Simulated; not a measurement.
# Mn2O2, PBE +U: a self-consistent calculation at fixed positions

Program: an electronic-structure code (development build), plane waves with its own PAW datasets. The cell is a known structure type with other elements put in, at an estimated volume. It was generated, and needn't be a real material.

## Input

Lengths are in Å, energies in eV and positions fractional. Keys for the starting density, mixing and convergence are left out.

```yaml
crystal:
  lattice:
    - [4.51255318, 2.25627659, 2.25627659]
    - [2.25627659, 4.51255318, 2.25627659]
    - [2.25627659, 2.25627659, 4.51255318]
  atoms:
    - { symbol: Mn, position: [0.0, 0.0, 0.0], spin: 3.5 }
    - { symbol: Mn, position: [0.5, 0.5, 0.5], spin: 3.5 }
    - { symbol: O, position: [0.25, 0.25, 0.25] }
    - { symbol: O, position: [0.75, 0.75, 0.75] }
  symmetry: { detect: false, time_reversal: true }
kpoints:
  mp_grid: { grid: [7, 7, 7], shift: [0.0, 0.0, 0.0] }
magnetization:
  spin_polarized: true
scf:
  occupations: { method: fermi_dirac, width: 0.084 }
hamiltonian:
  pseudopotentials: { kind: paw }
  xc: pbe
  hubbard:
    projectors: all-electron-ortho-atomic
    sites: [{ species: Mn, l: d, u_eff: 2.32 }]
basis:
  ecutwfc: 420
```

## Result

- Free energy: -8931.7328 eV per cell, -2232.9332 eV per atom (its zero depends on the PAW datasets)
- Energy extrapolated to zero smearing: -8931.7328 eV per cell
- Valence electrons: 42
- k-points at the start of the run: 172
- Spin: collinear
- Total spin moment of the cell: about 0.0 μB

Electrons near each atom are the smooth valence density's integral over a sphere (radii in Å: Mn 1.40, O 0.95). The spheres may overlap, only waves up to 11 Å⁻¹ are summed, and the values aren't ionic charges. The spin moments are the program's own, from other spheres that don't overlap.

| Atom | Electrons | Spin moment, μB |
|---|---|---|
| Mn 1 | 14.06 | -4.23 |
| Mn 2 | 14.06 | 4.23 |
| O 3 | 5.66 | 0.00 |
| O 4 | 5.66 | 0.00 |

Long-wave Fourier components of the smooth valence density, as its integral over the cell times exp(-iG·r), in electrons:

| h k l | d, Å | Re | Im |
|---|---|---|---|
| 0 1 1 | 2.605 | 10.8 | 0.00 |
| 2 2 2 | 2.605 | 10.8 | 0.00 |
| 1 0 1 | 2.605 | 10.8 | 0.00 |
| 1 1 0 | 2.605 | 10.8 | 0.00 |
| 1 1 2 | 2.256 | 24.0 | 0.00 |
| 1 2 1 | 2.256 | 24.0 | 0.00 |
| 2 1 1 | 2.256 | 24.0 | 0.00 |
| 2 3 3 | 1.595 | 15.7 | 0.00 |
| 3 2 3 | 1.595 | 15.7 | 0.00 |
| 1 0 -1 | 1.595 | 15.7 | 0.00 |
| 1 -1 0 | 1.595 | 15.7 | 0.00 |
| 3 3 2 | 1.595 | 15.7 | 0.00 |
| 0 1 -1 | 1.595 | 15.7 | 0.00 |
| 1 2 3 | 1.361 | 6.26 | 0.00 |

This state isn't known to be the ground state.
